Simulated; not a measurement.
# GaKRb2F6, a composed functional: a self-consistent calculation at fixed positions

Program: an electronic-structure code (development build), plane waves with its own PAW datasets. The cell is a known structure type with other elements put in, at an estimated volume. It was generated, and needn't be a real material.

## Input

Lengths are in Å, energies in eV and positions fractional. Keys for the starting density, mixing and convergence are left out.

```yaml
crystal:
  lattice:
    - [0.0, 6.327485, 0.0]
    - [6.327485, 0.0, 0.0]
    - [3.163743, 3.163743, -4.484044]
  atoms:
    - { symbol: Ga, position: [0.0, 0.0, 0.0] }
    - { symbol: K, position: [0.5, 0.5, 0.0] }
    - { symbol: Rb, position: [0.75, 0.25, 0.5] }
    - { symbol: Rb, position: [0.25, 0.75, 0.5] }
    - { symbol: F, position: [0.261, 0.807, 0.0] }
    - { symbol: F, position: [0.807, 0.739, 0.0] }
    - { symbol: F, position: [0.739, 0.193, 0.0] }
    - { symbol: F, position: [0.193, 0.261, 0.0] }
    - { symbol: F, position: [0.214, 0.214, 0.572] }
    - { symbol: F, position: [0.786, 0.786, 0.428] }
kpoints:
  mp_grid: { grid: [2, 2, 3], shift: [0, 0, 0] }
magnetization:
  spin_polarized: false
scf:
  occupations: { method: fermi_dirac }
hamiltonian:
  pseudopotentials: { kind: paw }
  xc:
    exchange: hjs_pbesol
    correlation: pbesol
    exx: { coeff: 0.32, omega: 0.279 }
basis:
  ecutwfc: 420
```

## Result

The hybrid ran on the mesh above. Its free energy and density were then corrected to a 4×4×4 mesh, by adding the change that a PBEsol run showed between the two meshes.

- Free energy: -16590.5931 eV per cell, -1659.0593 eV per atom (its zero depends on the PAW datasets)
- Valence electrons: 82
- k-points at the start of the run: 8
- Spin: not polarised

Electrons near each atom are the smooth valence density's integral over a sphere (radii in Å: Ga 1.40, K 1.40, Rb 1.40, F 0.96). The spheres may overlap, only waves up to 11 Å⁻¹ are summed, and the values aren't ionic charges.

| Atom | Electrons |
|---|---|
| Ga 1 | 12.34 |
| K 2 | 7.93 |
| Rb 3 | 7.41 |
| Rb 4 | 7.41 |
| F 5 | 6.73 |
| F 6 | 6.73 |
| F 7 | 6.73 |
| F 8 | 6.73 |
| F 9 | 6.74 |
| F 10 | 6.74 |

Long-wave Fourier components of the smooth valence density, as its integral over the cell times exp(-iG·r), in electrons:

| h k l | d, Å | Re | Im |
|---|---|---|---|
| 0 1 1 | 5.170 | 10.5 | 0.00 |
| 1 0 1 | 5.170 | 10.5 | 0.00 |
| 0 1 0 | 5.170 | 10.5 | 0.00 |
| 1 0 0 | 5.170 | 10.5 | 0.00 |
| 0 0 1 | 4.484 | 19.2 | 0.00 |
| 1 1 1 | 4.474 | 17.2 | 0.00 |
| 1 -1 0 | 4.474 | 17.2 | 0.00 |
| 1 1 2 | 3.167 | 12.5 | 0.00 |
| 1 -1 1 | 3.167 | 12.5 | 0.00 |
| 1 -1 -1 | 3.167 | 12.5 | 0.00 |
| 1 1 0 | 3.167 | 12.5 | 0.00 |
| 0 2 1 | 3.164 | 14.8 | 0.00 |
| 2 0 1 | 3.164 | 14.8 | 0.00 |
| 0 1 2 | 2.703 | 0.21 | 0.00 |

This state isn't known to be the ground state.
